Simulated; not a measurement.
# AsSi, PBE: a self-consistent calculation at fixed positions

Program: an electronic-structure code (development build), plane waves with its own PAW datasets. The cell is a known structure type with other elements put in, then strained and with its atoms displaced. It was generated, and needn't be a real material.

## Input

Lengths are in Å, energies in eV and positions fractional. Keys for the starting density, mixing and convergence are left out.

```yaml
crystal:
  lattice:
    - [0.077254, 3.573672, -0.027742]
    - [3.675632, 0.077254, -0.06665]
    - [1.928758, 1.847238, -2.953973]
  atoms:
    - { symbol: As, position: [0.457002, 0.387678, 0.189273] }
    - { symbol: Si, position: [0.031662, 0.965379, 0.02124] }
kpoints:
  mp_grid: { grid: [6, 6, 6], shift: [0.0, 0.0, 0.0] }
magnetization:
  spin_polarized: false
scf:
  occupations: { method: fermi_dirac }
  lower_state_search: "off"
hamiltonian:
  pseudopotentials: { kind: paw }
  xc: pbe
basis:
  ecutwfc: 420
```

## Result

- Free energy: -5491.6779 eV per cell, -2745.8390 eV per atom (its zero depends on the PAW datasets)
- Energy extrapolated to zero smearing: -5491.6693 eV per cell
- Valence electrons: 19
- k-points at the start of the run: 112
- Spin: not polarised

Electrons near each atom are the smooth valence density's integral over a sphere (radii in Å: As 1.40, Si 1.40). The spheres may overlap, only waves up to 11 Å⁻¹ are summed, and the values aren't ionic charges.

| Atom | Electrons |
|---|---|
| As 1 | 14.17 |
| Si 2 | 3.26 |

Long-wave Fourier components of the smooth valence density, as its integral over the cell times exp(-iG·r), in electrons:

| h k l | d, Å | Re | Im |
|---|---|---|---|
| 0 1 1 | 3.155 | -8.01 | 4.93 |
| 1 0 1 | 3.062 | -5.14 | 7.74 |
| 0 1 0 | 3.055 | -6.68 | -6.36 |
| 1 0 0 | 3.023 | -8.70 | -2.91 |
| 0 0 1 | 2.905 | 4.60 | -9.28 |
| 1 1 1 | 2.616 | 9.51 | -2.00 |
| 1 -1 0 | 2.507 | 8.45 | -3.92 |
| 1 1 2 | 1.979 | 1.19 | -6.94 |
| 1 -1 -1 | 1.912 | 4.89 | 4.66 |
| 1 1 0 | 1.910 | 3.76 | 5.62 |
| 1 -1 1 | 1.885 | -0.42 | -6.62 |
| 0 2 1 | 1.836 | 6.23 | 1.40 |
| 2 0 1 | 1.786 | 4.90 | -3.73 |
| 0 1 2 | 1.739 | 0.44 | 6.04 |

This state isn't known to be the ground state.
